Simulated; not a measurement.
# Fe2C2O6, r2SCAN: a self-consistent calculation at fixed positions

Program: an electronic-structure code (development build), plane waves with its own PAW datasets. The cell matches entry 9016082 of the Crystallography Open Database, at 0.999 times its volume per atom.

## Input

Lengths are in Å, energies in eV and positions fractional. Keys for the starting density, mixing and convergence are left out.

```yaml
crystal:
  lattice:
    - [2.32421745, 1.3418882, 5.03830364]
    - [-2.32421745, 1.3418882, 5.03830364]
    - [0.0, -2.68377639, 5.03830364]
  atoms:
    - { symbol: Fe, position: [0.0, 0.0, 0.0] }
    - { symbol: Fe, position: [0.5, 0.5, 0.5] }
    - { symbol: C, position: [0.25, 0.25, 0.25] }
    - { symbol: C, position: [0.75, 0.75, 0.75] }
    - { symbol: O, position: [0.525, 0.975, 0.25] }
    - { symbol: O, position: [0.25, 0.525, 0.975] }
    - { symbol: O, position: [0.975, 0.25, 0.525] }
    - { symbol: O, position: [0.475, 0.025, 0.75] }
    - { symbol: O, position: [0.75, 0.475, 0.025] }
    - { symbol: O, position: [0.025, 0.75, 0.475] }
kpoints:
  mp_grid: { grid: [5, 5, 5], shift: [0.5, 0.5, 0.5] }
magnetization:
  spin_polarized: false
scf:
  occupations: { method: fermi_dirac, width: 0.1112 }
  lower_state_search: "off"
hamiltonian:
  pseudopotentials: { kind: paw }
  xc: r2scan
basis:
  ecutwfc: 500
```

## Result

- Free energy: -12882.4927 eV per cell, -1288.2493 eV per atom (its zero depends on the PAW datasets)
- Energy extrapolated to zero smearing: -12882.4918 eV per cell
- Valence electrons: 76
- k-points at the start of the run: 19
- Spin: not polarised

Electrons near each atom are the smooth valence density's integral over a sphere (radii in Å: Fe 1.40, C 1.06, O 0.95). The spheres may overlap, only waves up to 11 Å⁻¹ are summed, and the values aren't ionic charges.

| Atom | Electrons |
|---|---|
| Fe 1 | 15.50 |
| Fe 2 | 15.50 |
| C 3 | 6.03 |
| C 4 | 6.03 |
| O 5 | 6.00 |
| O 6 | 6.00 |
| O 7 | 6.00 |
| O 8 | 6.00 |
| O 9 | 6.00 |
| O 10 | 6.00 |

Long-wave Fourier components of the smooth valence density, as its integral over the cell times exp(-iG·r), in electrons:

| h k l | d, Å | Re | Im |
|---|---|---|---|
| 0 1 1 | 3.553 | 13.3 | 0.00 |
| 1 0 1 | 3.553 | 13.3 | 0.00 |
| 1 1 0 | 3.553 | 13.3 | 0.00 |
| 1 1 2 | 2.755 | 30.9 | 0.00 |
| 1 2 1 | 2.755 | 30.9 | 0.00 |
| 2 1 1 | 2.755 | 30.9 | 0.00 |
| 2 2 2 | 2.519 | -6.25 | 0.00 |
| 0 1 -1 | 2.324 | 12.9 | 0.00 |
| 1 0 -1 | 2.324 | 12.9 | 0.00 |
| 1 -1 0 | 2.324 | 12.9 | 0.00 |
| 0 1 2 | 2.111 | -14.8 | 0.00 |
| 1 0 2 | 2.111 | 14.8 | 0.00 |
| 0 2 1 | 2.111 | 14.8 | 0.00 |
| 1 2 0 | 2.111 | -14.8 | 0.00 |

This state isn't known to be the ground state.
